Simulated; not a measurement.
# Ba2Pt4Ge4, r2SCAN: a self-consistent calculation at fixed positions

Program: an electronic-structure code (development build), plane waves with its own PAW datasets. The cell is a known structure type with other elements put in, at an estimated volume. It was generated, and needn't be a real material.

## Input

Lengths are in Å, energies in eV and positions fractional. Keys for the starting density, mixing and convergence are left out.

```yaml
crystal:
  lattice:
    - [4.52929, 0.0, 0.0]
    - [0.0, 4.52929, 0.0]
    - [0.0, 0.0, 10.594959]
  atoms:
    - { symbol: Ba, position: [0.25, 0.25, 0.74427] }
    - { symbol: Ba, position: [0.75, 0.75, 0.25573] }
    - { symbol: Pt, position: [0.25, 0.25, 0.13212] }
    - { symbol: Pt, position: [0.75, 0.75, 0.86788] }
    - { symbol: Pt, position: [0.75, 0.25, 0.5] }
    - { symbol: Pt, position: [0.25, 0.75, 0.5] }
    - { symbol: Ge, position: [0.25, 0.25, 0.3756] }
    - { symbol: Ge, position: [0.75, 0.75, 0.6244] }
    - { symbol: Ge, position: [0.75, 0.25, 0.0] }
    - { symbol: Ge, position: [0.25, 0.75, 0.0] }
kpoints:
  mp_grid: { grid: [4, 4, 2], shift: [0.0, 0.0, 0.5] }
magnetization:
  spin_polarized: false
scf:
  occupations: { method: cold, width: 0.2998 }
  lower_state_search: "off"
hamiltonian:
  pseudopotentials: { kind: paw }
  xc: r2scan
basis:
  ecutwfc: 500
```

## Result

- Free energy: -79295.2872 eV per cell, -7929.5287 eV per atom (its zero depends on the PAW datasets)
- Energy extrapolated to zero smearing: -79295.2436 eV per cell
- Valence electrons: 148
- k-points at the start of the run: 6
- Spin: not polarised

Electrons near each atom are the smooth valence density's integral over a sphere (radii in Å: Ba 1.40, Pt 1.40, Ge 1.40). The spheres may overlap, only waves up to 11 Å⁻¹ are summed, and the values aren't ionic charges.

| Atom | Electrons |
|---|---|
| Ba 1 | 7.38 |
| Ba 2 | 7.38 |
| Pt 3 | 17.06 |
| Pt 4 | 17.06 |
| Pt 5 | 17.00 |
| Pt 6 | 17.00 |
| Ge 7 | 13.03 |
| Ge 8 | 13.03 |
| Ge 9 | 12.89 |
| Ge 10 | 12.89 |

Long-wave Fourier components of the smooth valence density, as the integral over the cell of the density times exp(-iG·r), in electrons:

| h k l | d, Å | Re | Im |
|---|---|---|---|
| 0 0 1 | 10.595 | -4.02 | 0.00 |
| 0 0 2 | 5.298 | 38.6 | 0.00 |
| 0 1 1 | 4.165 | -25.3 | 0.00 |
| 0 1 -1 | 4.165 | 25.3 | 0.00 |
| 1 0 1 | 4.165 | -25.3 | 0.00 |
| 1 0 -1 | 4.165 | 25.3 | 0.00 |
| 0 0 3 | 3.532 | -8.07 | 0.00 |
| 0 1 2 | 3.443 | -4.24 | 0.00 |
| 0 1 -2 | 3.443 | 4.24 | 0.00 |
| 1 0 2 | 3.443 | -4.24 | 0.00 |
| 1 0 -2 | 3.443 | 4.24 | 0.00 |
| 1 1 0 | 3.203 | -7.56 | 0.00 |
| 1 -1 0 | 3.203 | 7.56 | 0.00 |
| 1 1 1 | 3.066 | -3.55 | 0.00 |

This state isn't known to be the ground state.
